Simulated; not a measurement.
# Co4Sc8, r2SCAN: a self-consistent calculation at fixed positions

Program: an electronic-structure code (development build), plane waves with its own PAW datasets. The cell is strained, with displaced atoms. It was generated, and needn't be a real material.

## Input

Lengths are in Å, energies in eV and positions fractional. Keys for the starting density, mixing and convergence are left out.

```yaml
crystal:
  lattice:
    - [0.056607, 6.49053, 5.706014]
    - [3.192631, -3.217277, 2.853365]
    - [3.30461, 3.30157, -2.884792]
  atoms:
    - { symbol: Co, position: [0.119187, 0.104171, 0.870327] }
    - { symbol: Co, position: [0.632303, 0.629734, 0.392983] }
    - { symbol: Co, position: [0.410458, 0.333834, 0.571755] }
    - { symbol: Co, position: [0.873505, 0.853664, 0.147986] }
    - { symbol: Sc, position: [0.356959, 0.848175, 0.509275] }
    - { symbol: Sc, position: [0.872926, 0.339579, 0.993291] }
    - { symbol: Sc, position: [0.081507, 0.25368, 0.419253] }
    - { symbol: Sc, position: [0.58686, 0.70854, 0.876712] }
    - { symbol: Sc, position: [0.16701, 0.726461, 0.998941] }
    - { symbol: Sc, position: [0.65427, 0.166921, 0.516797] }
    - { symbol: Sc, position: [0.415607, 0.280559, 0.095661] }
    - { symbol: Sc, position: [0.901241, 0.770346, 0.57366] }
kpoints:
  mp_grid: { grid: [2, 4, 4], shift: [0.5, 0.5, 0.5] }
magnetization:
  spin_polarized: false
scf:
  occupations: { method: fermi_dirac, width: 0.0407 }
  lower_state_search: "off"
hamiltonian:
  pseudopotentials: { kind: paw }
  xc: r2scan
basis:
  ecutwfc: 500
```

## Result

- Free energy: -37651.0682 eV per cell, -3137.5890 eV per atom (its zero depends on the PAW datasets)
- Energy extrapolated to zero smearing: -37651.0287 eV per cell
- Valence electrons: 156
- k-points at the start of the run: 16
- Spin: not polarised

Electrons near each atom are the smooth valence density's integral over a sphere (radii in Å: Co 1.39, Sc 1.40). The spheres may overlap, only waves up to 11 Å⁻¹ are summed, and the values aren't ionic charges.

| Atom | Electrons |
|---|---|
| Co 1 | 16.66 |
| Co 2 | 16.72 |
| Co 3 | 16.81 |
| Co 4 | 16.62 |
| Sc 5 | 9.53 |
| Sc 6 | 9.52 |
| Sc 7 | 9.39 |
| Sc 8 | 9.51 |
| Sc 9 | 9.53 |
| Sc 10 | 9.63 |
| Sc 11 | 9.46 |
| Sc 12 | 9.57 |

Long-wave Fourier components of the smooth valence density, as its integral over the cell times exp(-iG·r), in electrons:

| h k l | d, Å | Re | Im |
|---|---|---|---|
| 1 0 0 | 8.571 | -1.67 | 3.87 |
| 0 0 1 | 5.247 | -8.17 | -1.26 |
| 0 1 0 | 5.126 | 3.75 | 1.38 |
| 1 0 1 | 4.656 | 45.6 | -6.55 |
| 1 -1 0 | 4.537 | 46.2 | -11.2 |
| 1 0 -1 | 4.314 | 13.1 | -3.19 |
| 0 1 -1 | 4.306 | -1.10 | -0.48 |
| 2 0 0 | 4.286 | 11.3 | 0.71 |
| 1 1 0 | 4.273 | -0.24 | -3.17 |
| 1 -1 1 | 4.061 | -2.30 | -3.19 |
| 1 1 -1 | 3.665 | -2.38 | -9.11 |
| 2 0 1 | 3.468 | 5.52 | 2.34 |
| 2 -1 0 | 3.404 | -5.72 | 10.5 |
| 2 -1 1 | 3.252 | 15.9 | -11.9 |

This state isn't known to be the ground state.
